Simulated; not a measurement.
# LaOs8Si, r2SCAN: a self-consistent calculation at fixed positions

Program: an electronic-structure code (development build), plane waves with its own PAW datasets. The system is an isolated atom, molecule or cluster in a periodic box.

## Input

Lengths are in Å, energies in eV and positions fractional. Keys for the starting density, mixing and convergence are left out.

```yaml
crystal:
  lattice:
    - [12.644577, 0.0, 0.0]
    - [0.0, 12.644577, 0.0]
    - [0.0, 0.0, 12.644577]
  atoms:
    - { symbol: La, position: [0.5, 0.5, 0.5] }
    - { symbol: Os, position: [0.5, 0.337056217, 0.695185272] }
    - { symbol: Os, position: [0.5, 0.662943783, 0.695185272] }
    - { symbol: Os, position: [0.662943783, 0.5, 0.304814728] }
    - { symbol: Os, position: [0.337056217, 0.5, 0.695185272] }
    - { symbol: Os, position: [0.5, 0.337056217, 0.304814728] }
    - { symbol: Os, position: [0.5, 0.662943783, 0.304814728] }
    - { symbol: Os, position: [0.662943783, 0.5, 0.695185272] }
    - { symbol: Os, position: [0.337056217, 0.5, 0.304814728] }
    - { symbol: Si, position: [0.337056217, 0.337056217, 0.597592636] }
kpoints:
  mp_grid: { grid: [1, 1, 1], shift: [0.0, 0.0, 0.0] }
magnetization:
  spin_polarized: false
scf:
  occupations: { method: fermi_dirac }
  lower_state_search: "off"
hamiltonian:
  pseudopotentials: { kind: paw }
  xc: r2scan
total_charge: -1
basis:
  ecutwfc: 500
```

## Result

- Free energy: -98037.8077 eV per cell, -9803.7808 eV per atom (its zero depends on the PAW datasets)
- Energy extrapolated to zero smearing: -98037.2537 eV per cell
- Valence electrons: 144
- k-points at the start of the run: 1
- Spin: not polarised

Electrons near each atom are the smooth valence density's integral over a sphere (radii in Å: La 1.40, Os 1.40, Si 1.40). The spheres may overlap, only waves up to 11 Å⁻¹ are summed, and the values aren't ionic charges.

| Atom | Electrons |
|---|---|
| La 1 | 8.15 |
| Os 2 | 14.46 |
| Os 3 | 14.31 |
| Os 4 | 14.29 |
| Os 5 | 14.46 |
| Os 6 | 14.29 |
| Os 7 | 14.29 |
| Os 8 | 14.31 |
| Os 9 | 14.29 |
| Si 10 | 3.23 |

Long-wave Fourier components of the smooth valence density, as its integral over the cell times exp(-iG·r), in electrons:

| h k l | d, Å | Re | Im |
|---|---|---|---|
| 0 0 1 | 12.645 | -55.1 | 2.18 |
| 0 1 0 | 12.645 | -107 | -3.24 |
| 1 0 0 | 12.645 | -107 | -3.24 |
| 0 1 1 | 8.941 | 43.4 | 1.43 |
| 0 1 -1 | 8.941 | 39.9 | 3.48 |
| 1 0 1 | 8.941 | 43.4 | 1.43 |
| 1 0 -1 | 8.941 | 39.9 | 3.48 |
| 1 1 0 | 8.941 | 70.4 | 3.04 |
| 1 -1 0 | 8.941 | 75.7 | 0.00 |
| 1 1 1 | 7.300 | -29.7 | -3.35 |
| 1 1 -1 | 7.300 | -26.4 | -1.37 |
| 1 -1 1 | 7.300 | -31.9 | 1.94 |
| 1 -1 -1 | 7.300 | -31.9 | -1.94 |
| 0 0 2 | 6.322 | -75.9 | -2.97 |

This state isn't known to be the ground state.
